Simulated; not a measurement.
# Au3CrI4, PBE: a self-consistent calculation at fixed positions

Program: an electronic-structure code (development build), plane waves with its own PAW datasets. The cell is a crystal's, with a point defect. It was generated, and needn't be a real material.

## Input

Lengths are in Å, energies in eV and positions fractional. Keys for the starting density, mixing and convergence are left out.

```yaml
crystal:
  lattice:
    - [4.200243, -0.001964, 0.019802]
    - [-0.001964, 4.122704, -0.017742]
    - [0.062502, -0.056, 13.156966]
  atoms:
    - { symbol: Au, position: [0.998906, 0.995888, 0.999374] }
    - { symbol: Cr, position: [0.479898, 0.028732, 0.501149] }
    - { symbol: Au, position: [0.503326, 0.512527, 0.997103] }
    - { symbol: Au, position: [0.023357, 0.528503, 0.503597] }
    - { symbol: I, position: [0.277861, 0.240752, 0.153901] }
    - { symbol: I, position: [0.253844, 0.260927, 0.654477] }
    - { symbol: I, position: [0.741504, 0.749196, 0.343675] }
    - { symbol: I, position: [0.753644, 0.748314, 0.84634] }
kpoints:
  mp_grid: { grid: [4, 5, 2], shift: [0.0, 0.5, 0.5] }
magnetization:
  spin_polarized: false
scf:
  occupations: { method: fermi_dirac }
  lower_state_search: "off"
hamiltonian:
  pseudopotentials: { kind: paw }
  xc: pbe
basis:
  ecutwfc: 420
```

## Result

- Free energy: -72873.7368 eV per cell, -9109.2171 eV per atom (its zero depends on the PAW datasets)
- Energy extrapolated to zero smearing: -72873.5688 eV per cell
- Valence electrons: 139
- k-points at the start of the run: 20
- Spin: not polarised

Electrons near each atom are the smooth valence density's integral over a sphere (radii in Å: Au 1.40, Cr 1.40, I 1.40). The spheres may overlap, only waves up to 11 Å⁻¹ are summed, and the values aren't ionic charges.

| Atom | Electrons |
|---|---|
| Au 1 | 17.98 |
| Cr 2 | 13.19 |
| Au 3 | 18.02 |
| Au 4 | 17.96 |
| I 5 | 15.20 |
| I 6 | 15.24 |
| I 7 | 15.14 |
| I 8 | 15.28 |

Long-wave Fourier components of the smooth valence density, as its integral over the cell times exp(-iG·r), in electrons:

| h k l | d, Å | Re | Im |
|---|---|---|---|
| 0 0 1 | 13.156 | 5.11 | 0.79 |
| 0 0 2 | 6.578 | 42.0 | -0.31 |
| 0 0 3 | 4.385 | 3.80 | 2.78 |
| 1 0 0 | 4.200 | 0.52 | -2.96 |
| 0 1 0 | 4.123 | -3.66 | 2.16 |
| 1 0 1 | 4.012 | -3.45 | 6.46 |
| 1 0 -1 | 3.990 | -4.11 | 1.80 |
| 0 1 -1 | 3.944 | 4.04 | 2.79 |
| 0 1 1 | 3.924 | 4.18 | -0.72 |
| 1 0 2 | 3.555 | -38.8 | -2.19 |
| 1 0 -2 | 3.525 | 46.2 | -4.16 |
| 0 1 -2 | 3.507 | 39.6 | 1.67 |
| 0 1 2 | 3.480 | -44.7 | 1.63 |
| 0 0 4 | 3.289 | 15.5 | -0.67 |

This state isn't known to be the ground state.
